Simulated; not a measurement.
# Si4Fe4Dy2, PBE: a self-consistent calculation at fixed positions

Program: an electronic-structure code (development build), plane waves with its own PAW datasets. The cell is disordered. It was generated, and needn't be a real material.

## Input

Lengths are in Å, energies in eV and positions fractional. Keys for the starting density, mixing and convergence are left out.

```yaml
crystal:
  lattice:
    - [5.494935, -0.213153, 0.452159]
    - [0.607781, 5.417609, -0.973325]
    - [-0.625574, 0.515607, 5.062193]
  atoms:
    - { symbol: Si, position: [0.9815, 0.082315, 0.707] }
    - { symbol: Si, position: [0.272282, 0.244133, 0.955102] }
    - { symbol: Si, position: [0.552602, 0.610586, 0.998869] }
    - { symbol: Si, position: [0.250223, 0.823168, 0.84105] }
    - { symbol: Fe, position: [0.534311, 0.377597, 0.34718] }
    - { symbol: Fe, position: [0.956793, 0.582876, 0.93263] }
    - { symbol: Fe, position: [0.61861, 0.973593, 0.82305] }
    - { symbol: Fe, position: [0.803629, 0.885972, 0.328946] }
    - { symbol: Dy, position: [0.038088, 0.439057, 0.419891] }
    - { symbol: Dy, position: [0.303752, 0.920147, 0.352887] }
kpoints:
  mp_grid: { grid: [3, 3, 4], shift: [0.5, 0.5, 0.0] }
magnetization:
  spin_polarized: false
scf:
  occupations: { method: fermi_dirac }
  lower_state_search: "off"
hamiltonian:
  pseudopotentials: { kind: paw }
  xc: pbe
basis:
  ecutwfc: 420
```

## Result

- Free energy: -41664.2076 eV per cell, -4166.4208 eV per atom (its zero depends on the PAW datasets)
- Energy extrapolated to zero smearing: -41663.4170 eV per cell
- Valence electrons: 120
- k-points at the start of the run: 19
- Spin: not polarised

Electrons near each atom are the smooth valence density's integral over a sphere (radii in Å: Si 1.40, Fe 1.40, Dy 1.40). The spheres may overlap, only waves up to 11 Å⁻¹ are summed, and the values aren't ionic charges.

| Atom | Electrons |
|---|---|
| Si 1 | 4.12 |
| Si 2 | 3.82 |
| Si 3 | 3.90 |
| Si 4 | 4.41 |
| Fe 5 | 15.55 |
| Fe 6 | 15.96 |
| Fe 7 | 15.96 |
| Fe 8 | 15.65 |
| Dy 9 | 18.21 |
| Dy 10 | 18.33 |

Long-wave Fourier components of the smooth valence density, as its integral over the cell times exp(-iG·r), in electrons:

| h k l | d, Å | Re | Im |
|---|---|---|---|
| 0 1 0 | 5.508 | 3.06 | 11.0 |
| 1 0 0 | 5.504 | 4.68 | 5.75 |
| 0 0 1 | 5.103 | -14.4 | -21.4 |
| 1 1 0 | 4.002 | -27.2 | 9.28 |
| 0 1 -1 | 3.915 | 0.39 | 4.57 |
| 1 0 -1 | 3.818 | 7.48 | 7.00 |
| 1 -1 0 | 3.793 | -18.2 | -4.00 |
| 1 0 1 | 3.670 | -6.74 | 10.6 |
| 0 1 1 | 3.592 | -2.49 | 13.0 |
| 1 1 -1 | 3.299 | -6.18 | 16.9 |
| 1 -1 1 | 3.092 | -14.1 | -13.3 |
| 1 1 1 | 3.018 | -10.9 | -6.59 |
| 1 -1 -1 | 2.999 | 7.95 | 8.46 |
| 0 2 0 | 2.754 | 31.8 | 33.1 |

This state isn't known to be the ground state.
